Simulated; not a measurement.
# Lu2B2Al, PBE: a self-consistent calculation at fixed positions

Program: an electronic-structure code (development build), plane waves with its own PAW datasets. The cell is a known structure type with other elements put in, at an estimated volume. It was generated, and needn't be a real material.

## Input

Lengths are in Å, energies in eV and positions fractional. Keys for the starting density, mixing and convergence are left out.

```yaml
crystal:
  lattice:
    - [0.0, 0.0, 3.720036]
    - [3.9125, -2.632197, 1.860018]
    - [3.9125, 2.632197, -1.860018]
  atoms:
    - { symbol: Lu, position: [0.5, 0.71113, 0.71113] }
    - { symbol: Lu, position: [0.5, 0.28887, 0.28887] }
    - { symbol: B, position: [0.7893, 0.7107, 0.2893] }
    - { symbol: B, position: [0.2107, 0.2893, 0.7107] }
    - { symbol: Al, position: [0.0, 0.0, 0.0] }
kpoints:
  mp_grid: { grid: [6, 4, 4], shift: [0.0, 0.0, 0.0] }
magnetization:
  spin_polarized: false
scf:
  occupations: { method: methfessel_paxton, width: 0.0259 }
  lower_state_search: "off"
hamiltonian:
  pseudopotentials: { kind: paw }
  xc: pbe
basis:
  ecutwfc: 420
```

## Result

- Free energy: -30315.1928 eV per cell, -6063.0386 eV per atom (its zero depends on the PAW datasets)
- Energy extrapolated to zero smearing: -30315.1927 eV per cell
- Valence electrons: 59
- k-points at the start of the run: 34
- Spin: not polarised

Electrons near each atom are the smooth valence density's integral over a sphere (radii in Å: Lu 1.40, B 1.15, Al 1.40). The spheres may overlap, only waves up to 11 Å⁻¹ are summed, and the values aren't ionic charges.

| Atom | Electrons |
|---|---|
| Lu 1 | 23.03 |
| Lu 2 | 23.03 |
| B 3 | 2.62 |
| B 4 | 2.62 |
| Al 5 | 2.35 |

Long-wave Fourier components of the smooth valence density, as its integral over the cell times exp(-iG·r), in electrons:

| h k l | d, Å | Re | Im |
|---|---|---|---|
| 0 0 1 | 4.368 | -9.49 | 0.00 |
| 0 1 0 | 4.368 | -9.49 | 0.00 |
| 0 1 1 | 3.913 | -29.7 | 0.00 |
| 1 1 0 | 3.360 | 6.31 | 0.00 |
| 1 0 -1 | 3.360 | 6.31 | 0.00 |
| 1 0 0 | 3.038 | -33.4 | 0.00 |
| 1 1 -1 | 3.038 | -33.4 | 0.00 |
| 0 1 -1 | 2.632 | 29.8 | 0.00 |
| 1 0 -2 | 2.400 | 26.6 | 0.00 |
| 1 1 1 | 2.400 | 26.6 | 0.00 |
| 1 2 0 | 2.400 | 26.6 | 0.00 |
| 1 -1 -1 | 2.400 | 26.6 | 0.00 |
| 0 1 2 | 2.337 | 19.0 | 0.00 |
| 0 2 1 | 2.337 | 19.0 | 0.00 |

This state isn't known to be the ground state.
